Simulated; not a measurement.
# Si2S2Hf2, r2SCAN with spin-orbit coupling: a self-consistent calculation at fixed positions

Program: an electronic-structure code (development build), plane waves with its own PAW datasets. The cell is strained, with displaced atoms. It was generated, and needn't be a real material.

## Input

Lengths are in Å, energies in eV and positions fractional. Keys for the starting density, mixing and convergence are left out.

```yaml
crystal:
  lattice:
    - [3.524935, 0.008619, -0.019602]
    - [0.008619, 3.438555, 0.012289]
    - [-0.044551, 0.027929, 7.851901]
  atoms:
    - { symbol: Si, position: [0.015912, 0.003875, 0.998503] }
    - { symbol: Si, position: [0.573191, 0.532092, 0.9794] }
    - { symbol: S, position: [0.984773, 0.527279, 0.65035] }
    - { symbol: S, position: [0.443829, 0.972546, 0.39994] }
    - { symbol: Hf, position: [0.969862, 0.567653, 0.261182] }
    - { symbol: Hf, position: [0.484725, 0.012336, 0.731643] }
kpoints:
  mp_grid: { grid: [5, 5, 3], shift: [0.5, 0.0, 0.0] }
magnetization:
  noncollinear: true
  spin_orbit: true
scf:
  occupations: { method: fermi_dirac }
hamiltonian:
  pseudopotentials: { kind: paw_fr }
  xc: r2scan
basis:
  ecutwfc: 500
```

## Result

- Free energy: -34509.8399 eV per cell, -5751.6400 eV per atom (its zero depends on the PAW datasets)
- Energy extrapolated to zero smearing: -34509.8297 eV per cell
- Valence electrons: 72
- k-points at the start of the run: 38
- Spin: spinor wavefunctions, with every site's spin moment under 0.01 μB

Electrons near each atom are the smooth valence density's integral over a sphere (radii in Å: Si 1.40, S 1.32, Hf 1.40). The spheres may overlap, only waves up to 11 Å⁻¹ are summed, and the values aren't ionic charges.

| Atom | Electrons |
|---|---|
| Si 1 | 3.92 |
| Si 2 | 3.95 |
| S 3 | 5.67 |
| S 4 | 5.60 |
| Hf 5 | 24.10 |
| Hf 6 | 24.33 |

Long-wave Fourier components of the smooth valence density, as the integral over the cell of the density times exp(-iG·r), in electrons:

| h k l | d, Å | Re | Im |
|---|---|---|---|
| 0 0 1 | 7.851 | -5.19 | 1.55 |
| 0 0 2 | 3.926 | -35.7 | -1.26 |
| 1 0 0 | 3.525 | 0.04 | 1.51 |
| 0 1 0 | 3.438 | 1.72 | 7.78 |
| 1 0 -1 | 3.229 | -2.75 | 33.1 |
| 1 0 1 | 3.202 | 5.70 | -30.7 |
| 0 1 1 | 3.158 | 7.18 | 29.2 |
| 0 1 -1 | 3.141 | -10.1 | -30.8 |
| 1 0 -2 | 2.638 | -1.26 | -3.15 |
| 0 0 3 | 2.617 | 12.3 | -0.50 |
| 1 0 2 | 2.608 | -1.04 | 0.28 |
| 0 1 2 | 2.596 | -1.08 | -6.95 |
| 0 1 -2 | 2.577 | 1.34 | -3.20 |
| 1 1 0 | 2.467 | -31.9 | 2.09 |

This state isn't known to be the ground state.
